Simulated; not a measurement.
# NSi, a composed functional: a self-consistent calculation at fixed positions

Program: an electronic-structure code (development build), plane waves with its own PAW datasets. The cell is a known structure type with other elements put in, at an estimated volume, with no exact symmetry. It was generated, and needn't be a real material.

## Input

Lengths are in Å, energies in eV and positions fractional. Keys for the starting density, mixing and convergence are left out.

```yaml
crystal:
  lattice:
    - [-0.07067529, 2.07105248, 2.03784265]
    - [2.02858404, -0.02272641, 1.98989377]
    - [1.97786825, 1.97238781, 0.02798937]
  atoms:
    - { symbol: "N", position: [0.484062, 0.514263, 0.499254] }
    - { symbol: Si, position: [0.00753, 0.995761, 0.993142] }
kpoints:
  mp_grid: { grid: [7, 8, 8], shift: [0.0, 0.5, 0.5] }
magnetization:
  spin_polarized: false
scf:
  occupations: { method: fermi_dirac }
  lower_state_search: "off"
hamiltonian:
  pseudopotentials: { kind: paw }
  xc:
    exchange: { pbe: { weight: 1.0, kappa: 0.987, mu: 0.1132 } }
    correlation: pbe
basis:
  ecutwfc: 420
```

## Result

- Free energy: -994.0028 eV per cell, -497.0014 eV per atom (its zero depends on the PAW datasets)
- Energy extrapolated to zero smearing: -993.9907 eV per cell
- Valence electrons: 9
- k-points at the start of the run: 224
- Spin: not polarised

Electrons near each atom are the smooth valence density's integral over a sphere (radii in Å: N 1.02, Si 1.40). The spheres may overlap, only waves up to 11 Å⁻¹ are summed, and the values aren't ionic charges.

| Atom | Electrons |
|---|---|
| N 1 | 5.12 |
| Si 2 | 4.48 |

Long-wave Fourier components of the smooth valence density, as its integral over the cell times exp(-iG·r), in electrons:

| h k l | d, Å | Re | Im |
|---|---|---|---|
| 1 0 0 | 2.419 | -2.25 | -0.29 |
| 0 1 0 | 2.344 | -2.24 | 0.24 |
| 1 1 1 | 2.311 | -2.24 | -0.03 |
| 0 0 1 | 2.268 | -2.23 | 0.00 |
| 0 1 1 | 2.036 | 2.23 | -0.19 |
| 1 0 1 | 2.029 | 2.21 | 0.23 |
| 1 1 0 | 1.999 | 2.15 | 0.02 |
| 1 -1 0 | 1.482 | 0.81 | 0.21 |
| 2 1 1 | 1.451 | 0.74 | 0.11 |
| 1 0 -1 | 1.432 | 0.68 | 0.10 |
| 1 2 1 | 1.420 | 0.65 | -0.07 |
| 0 1 -1 | 1.398 | 0.59 | -0.07 |
| 1 1 2 | 1.396 | 0.59 | 0.00 |
| 2 0 1 | 1.257 | -0.66 | -0.11 |

This state isn't known to be the ground state.
